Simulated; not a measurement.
# Cl6Pr2, a composed functional: a self-consistent calculation at fixed positions

Program: an electronic-structure code (development build), plane waves with its own PAW datasets. The cell is a known structure type with other elements put in, then strained and with its atoms displaced. It was generated, and needn't be a real material.

## Input

Lengths are in Å, energies in eV and positions fractional. Keys for the starting density, mixing and convergence are left out.

```yaml
crystal:
  lattice:
    - [3.814566, 6.575138, 0.013938]
    - [-3.810163, 6.572596, 0.0201]
    - [-0.003434, 0.010952, 4.25169]
  atoms:
    - { symbol: Cl, position: [0.307642, 0.077405, 0.35479] }
    - { symbol: Cl, position: [0.933116, 0.317691, 0.808088] }
    - { symbol: Cl, position: [0.609852, 0.310658, 0.212799] }
    - { symbol: Cl, position: [0.712207, 0.929736, 0.729453] }
    - { symbol: Cl, position: [0.075895, 0.597572, 0.256493] }
    - { symbol: Cl, position: [0.389225, 0.680049, 0.780998] }
    - { symbol: Pr, position: [0.665052, 0.705548, 0.137601] }
    - { symbol: Pr, position: [0.352847, 0.267808, 0.760326] }
kpoints:
  mp_grid: { grid: [3, 3, 4], shift: [0.5, 0.0, 0.0] }
magnetization:
  spin_polarized: false
scf:
  occupations: { method: fermi_dirac }
  lower_state_search: standard
hamiltonian:
  pseudopotentials: { kind: paw }
  xc: { exchange: r2scan, correlation: pbe }
basis:
  ecutwfc: 500
```

## Result

- Free energy: -20413.1699 eV per cell, -2551.6462 eV per atom (its zero depends on the PAW datasets)
- Energy extrapolated to zero smearing: -20412.9002 eV per cell
- Valence electrons: 68
- k-points at the start of the run: 19
- Spin: not polarised

Electrons near each atom are the smooth valence density's integral over a sphere (radii in Å: Cl 1.28, Pr 1.40). The spheres may overlap, only waves up to 11 Å⁻¹ are summed, and the values aren't ionic charges.

| Atom | Electrons |
|---|---|
| Cl 1 | 6.39 |
| Cl 2 | 6.22 |
| Cl 3 | 6.25 |
| Cl 4 | 6.34 |
| Cl 5 | 6.25 |
| Cl 6 | 6.26 |
| Pr 7 | 10.27 |
| Pr 8 | 10.34 |

Long-wave Fourier components of the smooth valence density, as its integral over the cell times exp(-iG·r), in electrons:

| h k l | d, Å | Re | Im |
|---|---|---|---|
| 1 0 0 | 6.598 | -13.4 | 0.53 |
| 0 1 0 | 6.594 | -5.58 | -2.87 |
| 1 1 0 | 6.574 | -14.8 | -0.04 |
| 0 0 1 | 4.252 | 5.83 | 2.61 |
| 1 -1 0 | 3.812 | 4.10 | 0.59 |
| 2 1 0 | 3.801 | 2.75 | 0.26 |
| 1 2 0 | 3.799 | -0.77 | -0.26 |
| 0 1 1 | 3.580 | 1.31 | 6.44 |
| 1 1 1 | 3.579 | -1.43 | -2.62 |
| 1 0 1 | 3.576 | 2.67 | 4.84 |
| 1 0 -1 | 3.572 | -5.91 | 7.76 |
| 0 1 -1 | 3.567 | -12.1 | 0.04 |
| 1 1 -1 | 3.562 | 2.83 | -3.78 |
| 2 0 0 | 3.299 | -4.43 | 1.05 |

This state isn't known to be the ground state.
